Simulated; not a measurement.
# Hf4AgSi4, PBE: a self-consistent calculation at fixed positions

Program: an electronic-structure code (development build), plane waves with its own PAW datasets. The cell is a known structure type with other elements put in, then strained and with its atoms displaced. It was generated, and needn't be a real material.

## Input

Lengths are in Å, energies in eV and positions fractional. Keys for the starting density, mixing and convergence are left out.

```yaml
crystal:
  lattice:
    - [0.01367, 3.913318, 0.025622]
    - [4.958777, -1.938988, -0.085118]
    - [-1.818412, 1.894141, -8.432768]
  atoms:
    - { symbol: Hf, position: [0.207631, 0.822861, 0.592457] }
    - { symbol: Hf, position: [0.902558, 0.189567, 0.38421] }
    - { symbol: Hf, position: [0.76288, 0.394983, 0.834357] }
    - { symbol: Hf, position: [0.2603, 0.643545, 0.136399] }
    - { symbol: Ag, position: [0.98795, 0.025106, 0.99425] }
    - { symbol: Si, position: [0.360494, 0.392658, 0.609105] }
    - { symbol: Si, position: [0.629489, 0.61948, 0.387005] }
    - { symbol: Si, position: [0.482816, 0.751031, 0.845551] }
    - { symbol: Si, position: [0.537423, 0.226827, 0.165257] }
kpoints:
  mp_grid: { grid: [5, 4, 2], shift: [0.5, 0.5, 0.0] }
magnetization:
  spin_polarized: false
scf:
  occupations: { method: fermi_dirac, width: 0.0229 }
  lower_state_search: "off"
hamiltonian:
  pseudopotentials: { kind: paw }
  xc: pbe
basis:
  ecutwfc: 420
```

## Result

- Free energy: -73023.3293 eV per cell, -8113.7033 eV per atom (its zero depends on the PAW datasets)
- Energy extrapolated to zero smearing: -73023.3257 eV per cell
- Valence electrons: 139
- k-points at the start of the run: 20
- Spin: not polarised

Electrons near each atom are the smooth valence density's integral over a sphere (radii in Å: Hf 1.40, Ag 1.40, Si 1.40). The spheres may overlap, only waves up to 11 Å⁻¹ are summed, and the values aren't ionic charges.

| Atom | Electrons |
|---|---|
| Hf 1 | 24.02 |
| Hf 2 | 23.98 |
| Hf 3 | 24.01 |
| Hf 4 | 23.91 |
| Ag 5 | 18.36 |
| Si 6 | 3.73 |
| Si 7 | 3.71 |
| Si 8 | 3.76 |
| Si 9 | 3.63 |

Long-wave Fourier components of the smooth valence density, as its integral over the cell times exp(-iG·r), in electrons:

| h k l | d, Å | Re | Im |
|---|---|---|---|
| 0 0 1 | 8.471 | 6.00 | 0.24 |
| 0 1 0 | 4.869 | -0.66 | 0.73 |
| 0 1 -1 | 4.634 | -11.1 | 5.24 |
| 0 0 2 | 4.235 | 11.7 | 0.40 |
| 0 1 1 | 3.902 | -13.6 | -3.43 |
| 1 0 0 | 3.619 | 29.9 | -6.38 |
| 1 -1 1 | 3.590 | 48.8 | -3.44 |
| 0 1 -2 | 3.562 | -27.2 | 7.72 |
| 1 -1 0 | 3.502 | -29.7 | 8.24 |
| 1 0 1 | 3.494 | -13.4 | 0.80 |
| 1 0 -1 | 3.184 | 9.14 | 9.84 |
| 1 -1 2 | 3.139 | 8.49 | 17.3 |
| 1 -1 -1 | 2.970 | -25.2 | 5.10 |
| 1 0 2 | 2.944 | -42.1 | 2.29 |

This state isn't known to be the ground state.
